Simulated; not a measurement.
# TmLuCo4, PBE: a self-consistent calculation at fixed positions

Program: an electronic-structure code (development build), plane waves with its own PAW datasets. The cell is a crystal's, with a point defect. It was generated, and needn't be a real material.

## Input

Lengths are in Å, energies in eV and positions fractional. Keys for the starting density, mixing and convergence are left out.

```yaml
crystal:
  lattice:
    - [-0.003971, 3.615237, 3.597976]
    - [3.625895, 0.003449, 3.590556]
    - [3.631943, 3.613864, -0.002599]
  atoms:
    - { symbol: Tm, position: [0.049558, 0.983032, 0.953921] }
    - { symbol: Lu, position: [0.23478, 0.251607, 0.263103] }
    - { symbol: Co, position: [0.625025, 0.627543, 0.622255] }
    - { symbol: Co, position: [0.080291, 0.659279, 0.618241] }
    - { symbol: Co, position: [0.628867, 0.597542, 0.122589] }
    - { symbol: Co, position: [0.623376, 0.135817, 0.623933] }
kpoints:
  mp_grid: { grid: [4, 4, 4], shift: [0.0, 0.5, 0.0] }
magnetization:
  spin_polarized: false
scf:
  occupations: { method: fermi_dirac }
hamiltonian:
  pseudopotentials: { kind: paw }
  xc: pbe
basis:
  ecutwfc: 420
```

## Result

- Free energy: -48148.8181 eV per cell, -8024.8030 eV per atom (its zero depends on the PAW datasets)
- Energy extrapolated to zero smearing: -48148.4814 eV per cell
- Valence electrons: 116
- k-points at the start of the run: 32
- Spin: not polarised

Electrons near each atom are the smooth valence density's integral over a sphere (radii in Å: Tm 1.40, Lu 1.40, Co 1.39). The spheres may overlap, only waves up to 11 Å⁻¹ are summed, and the values aren't ionic charges.

| Atom | Electrons |
|---|---|
| Tm 1 | 21.05 |
| Lu 2 | 22.99 |
| Co 3 | 16.72 |
| Co 4 | 16.72 |
| Co 5 | 16.68 |
| Co 6 | 16.71 |

Long-wave Fourier components of the smooth valence density, as its integral over the cell times exp(-iG·r), in electrons:

| h k l | d, Å | Re | Im |
|---|---|---|---|
| 1 0 0 | 4.177 | 1.65 | -1.91 |
| 0 0 1 | 4.175 | -4.90 | 5.11 |
| 1 1 1 | 4.171 | 0.36 | -0.74 |
| 0 1 0 | 4.165 | -2.00 | 1.80 |
| 0 1 1 | 3.631 | -6.93 | 8.42 |
| 1 0 1 | 3.613 | -5.35 | -1.33 |
| 1 1 0 | 3.596 | -0.15 | -5.05 |
| 1 1 2 | 2.562 | 28.7 | 2.94 |
| 1 -1 0 | 2.560 | 29.6 | -12.6 |
| 1 0 -1 | 2.558 | 27.2 | -7.74 |
| 1 2 1 | 2.551 | 28.7 | 6.68 |
| 2 1 1 | 2.550 | 29.9 | -4.91 |
| 0 1 -1 | 2.547 | 29.0 | -5.71 |
| 0 1 2 | 2.188 | 25.4 | 36.8 |

This state isn't known to be the ground state.
